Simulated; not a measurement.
# Au2Br2, r2SCAN: a self-consistent calculation at fixed positions

Program: an electronic-structure code (development build), plane waves with its own PAW datasets. The cell is a known structure type with other elements put in, at an estimated volume. It was generated, and needn't be a real material.

## Input

Lengths are in Å, energies in eV and positions fractional. Keys for the starting density, mixing and convergence are left out.

```yaml
crystal:
  lattice:
    - [2.107488, 3.650273, 0.0]
    - [-2.107488, 3.650273, 0.0]
    - [0.0, 0.0, 6.914221]
  atoms:
    - { symbol: Au, position: [0.33333, 0.33334, 0.0] }
    - { symbol: Au, position: [0.66666, 0.66667, 0.5] }
    - { symbol: Br, position: [0.33333, 0.33334, 0.385] }
    - { symbol: Br, position: [0.66666, 0.66667, 0.885] }
kpoints:
  mp_grid: { grid: [5, 5, 3], shift: [0.0, 0.0, 0.5] }
magnetization:
  spin_polarized: false
scf:
  occupations: { method: fermi_dirac }
  lower_state_search: "off"
hamiltonian:
  pseudopotentials: { kind: paw }
  xc: r2scan
basis:
  ecutwfc: 500
```

## Result

- Free energy: -31911.9081 eV per cell, -7977.9770 eV per atom (its zero depends on the PAW datasets)
- Energy extrapolated to zero smearing: -31911.9030 eV per cell
- Valence electrons: 52
- k-points at the start of the run: 10
- Spin: not polarised

Electrons near each atom are the smooth valence density's integral over a sphere (radii in Å: Au 1.40, Br 1.40). The spheres may overlap, only waves up to 11 Å⁻¹ are summed, and the values aren't ionic charges.

| Atom | Electrons |
|---|---|
| Au 1 | 17.86 |
| Au 2 | 17.86 |
| Br 3 | 6.24 |
| Br 4 | 6.24 |

Long-wave Fourier components of the smooth valence density, as its integral over the cell times exp(-iG·r), in electrons:

| h k l | d, Å | Re | Im |
|---|---|---|---|
| 0 1 0 | 3.650 | -17.4 | 0.00 |
| 1 0 0 | 3.650 | -17.4 | 0.00 |
| 1 1 0 | 3.650 | -17.4 | 0.00 |
| 0 0 2 | 3.457 | 27.1 | 6.97 |
| 0 1 1 | 3.228 | -3.63 | -17.5 |
| 0 1 -1 | 3.228 | 3.63 | -17.5 |
| 1 0 1 | 3.228 | -3.63 | -17.5 |
| 1 0 -1 | 3.228 | 3.63 | -17.5 |
| 1 1 1 | 3.228 | 3.63 | 17.5 |
| 1 1 -1 | 3.228 | -3.63 | 17.5 |
| 0 1 2 | 2.510 | -10.1 | -1.87 |
| 0 1 -2 | 2.510 | -10.1 | 1.87 |
| 1 0 2 | 2.510 | -10.1 | -1.87 |
| 1 0 -2 | 2.510 | -10.1 | 1.87 |

This state isn't known to be the ground state.
